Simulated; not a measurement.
# Ge6Cr2, r2SCAN +U with spin-orbit coupling: a self-consistent calculation at fixed positions

Program: an electronic-structure code (development build), plane waves with its own PAW datasets. The cell is a known structure type with other elements put in, at an estimated volume. It was generated, and needn't be a real material.

## Input

Lengths are in Å, energies in eV and positions fractional. Keys for the starting density, mixing and convergence are left out.

```yaml
crystal:
  lattice:
    - [4.805292, 0.0, 0.0]
    - [0.0, 4.805292, 0.0]
    - [0.0, 0.0, 4.805292]
  atoms:
    - { symbol: Ge, position: [0.25, 0.0, 0.5] }
    - { symbol: Ge, position: [0.5, 0.75, 0.0] }
    - { symbol: Ge, position: [0.75, 0.0, 0.5] }
    - { symbol: Ge, position: [0.5, 0.25, 0.0] }
    - { symbol: Ge, position: [0.0, 0.5, 0.75] }
    - { symbol: Ge, position: [0.0, 0.5, 0.25] }
    - { symbol: Cr, position: [0.0, 0.0, 0.0], spin: 3, spin_axis: [1.0, 0.0, 0.0] }
    - { symbol: Cr, position: [0.5, 0.5, 0.5], spin: 3, spin_axis: [1.0, 0.0, 0.0] }
kpoints:
  mp_grid: { grid: [4, 4, 4], shift: [0.5, 0.5, 0.5] }
magnetization:
  noncollinear: true
  spin_orbit: true
scf:
  occupations: { method: fermi_dirac, width: 0.1371 }
hamiltonian:
  pseudopotentials: { kind: paw_fr }
  xc: r2scan
  hubbard:
    projectors: all-electron-ortho-atomic
    sites: [{ species: Cr, l: d, u_eff: 6.19 }]
basis:
  ecutwfc: 500
```

## Result

- Free energy: -32552.7651 eV per cell, -4069.0956 eV per atom (its zero depends on the PAW datasets)
- Energy extrapolated to zero smearing: -32552.6557 eV per cell
- Valence electrons: 112
- k-points at the start of the run: 6
- Spin: spinor wavefunctions
- Total spin moment of the cell: about (7.8, 0.0, 0.0) μB

Electrons near each atom are the smooth valence density's integral over a sphere (radii in Å: Ge 1.40, Cr 1.40). The spheres may overlap, only waves up to 11 Å⁻¹ are summed, and the values aren't ionic charges. The spin moments are the program's own, under a smooth weight round each atom that overlaps its neighbours', so an atom can show some of a neighbour's spin and they needn't add up to the total.

| Atom | Electrons | Spin moment (x, y, z), μB |
|---|---|---|
| Ge 1 | 13.34 | -0.04, 0.00, 0.00 |
| Ge 2 | 13.34 | -0.04, 0.00, 0.00 |
| Ge 3 | 13.34 | -0.04, 0.00, 0.00 |
| Ge 4 | 13.34 | -0.04, 0.00, 0.00 |
| Ge 5 | 13.34 | -0.04, 0.00, 0.00 |
| Ge 6 | 13.34 | -0.04, 0.00, 0.00 |
| Cr 7 | 13.70 | 3.65, 0.00, 0.00 |
| Cr 8 | 13.70 | 3.65, 0.00, 0.00 |

Eigenvalues of the Hubbard occupation matrices (spin and orbital together):

- Cr 7 3d: 0.07 0.07 0.07 0.10 0.10 0.93 0.93 0.93 0.94 0.94
- Cr 8 3d: 0.07 0.07 0.07 0.10 0.10 0.93 0.93 0.93 0.94 0.94

Long-wave Fourier components of the smooth valence density, as its integral over the cell times exp(-iG·r), in electrons:

| h k l | d, Å | Re | Im |
|---|---|---|---|
| 0 1 1 | 3.398 | -0.31 | 0.00 |
| 0 1 -1 | 3.398 | -0.31 | 0.00 |
| 1 0 1 | 3.398 | -0.31 | 0.00 |
| 1 0 -1 | 3.398 | -0.31 | 0.00 |
| 1 1 0 | 3.398 | -0.31 | 0.00 |
| 1 -1 0 | 3.398 | -0.31 | 0.00 |
| 0 0 2 | 2.403 | 32.9 | 0.00 |
| 0 2 0 | 2.403 | 32.9 | 0.00 |
| 2 0 0 | 2.403 | 32.9 | 0.00 |
| 0 1 2 | 2.149 | 30.9 | 0.00 |
| 0 1 -2 | 2.149 | 30.9 | 0.00 |
| 0 2 1 | 2.149 | -30.9 | 0.00 |
| 0 2 -1 | 2.149 | -30.9 | 0.00 |
| 1 0 2 | 2.149 | -30.9 | 0.00 |

This state isn't known to be the ground state.
